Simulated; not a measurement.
# ZnAg, PBE: a self-consistent calculation at fixed positions

Program: an electronic-structure code (development build), plane waves with its own PAW datasets. The cell is disordered. It was generated, and needn't be a real material.

## Input

Lengths are in Å, energies in eV and positions fractional. Keys for the starting density, mixing and convergence are left out.

```yaml
crystal:
  lattice:
    - [3.665193, -0.268765, 0.280805]
    - [-0.284572, 2.875082, 0.308528]
    - [-0.235018, 0.285121, 2.865795]
  atoms:
    - { symbol: Zn, position: [0.337314, 0.279377, 0.295519] }
    - { symbol: Ag, position: [0.795918, 0.764898, 0.709057] }
kpoints:
  mp_grid: { grid: [5, 6, 6], shift: [0.5, 0.0, 0.5] }
magnetization:
  spin_polarized: false
scf:
  occupations: { method: fermi_dirac, width: 0.0517 }
  lower_state_search: "off"
hamiltonian:
  pseudopotentials: { kind: paw }
  xc: pbe
basis:
  ecutwfc: 420
```

## Result

- Free energy: -10909.1649 eV per cell, -5454.5824 eV per atom (its zero depends on the PAW datasets)
- Energy extrapolated to zero smearing: -10909.1617 eV per cell
- Valence electrons: 31
- k-points at the start of the run: 90
- Spin: not polarised

Electrons near each atom are the smooth valence density's integral over a sphere (radii in Å: Zn 1.40, Ag 1.40). The spheres may overlap, only waves up to 11 Å⁻¹ are summed, and the values aren't ionic charges.

| Atom | Electrons |
|---|---|
| Zn 1 | 11.49 |
| Ag 2 | 18.34 |

Long-wave Fourier components of the smooth valence density, as its integral over the cell times exp(-iG·r), in electrons:

| h k l | d, Å | Re | Im |
|---|---|---|---|
| 1 0 0 | 3.636 | -0.80 | 5.74 |
| 0 0 1 | 2.824 | -5.38 | 3.84 |
| 0 1 0 | 2.802 | -0.37 | 3.95 |
| 1 -1 0 | 2.418 | 17.1 | -4.63 |
| 1 0 1 | 2.255 | -14.3 | 5.47 |
| 0 1 1 | 2.240 | -15.7 | 1.59 |
| 1 0 -1 | 2.207 | 14.7 | -6.66 |
| 1 1 0 | 2.064 | -12.9 | 7.59 |
| 1 -1 -1 | 2.011 | -3.17 | -1.17 |
| 1 1 1 | 1.819 | 4.09 | -4.12 |
| 2 0 0 | 1.818 | -8.72 | 9.15 |
| 0 1 -1 | 1.807 | 12.5 | -1.87 |
| 1 -1 1 | 1.701 | -3.75 | 2.06 |
| 2 -1 0 | 1.653 | -1.40 | 2.15 |

This state isn't known to be the ground state.
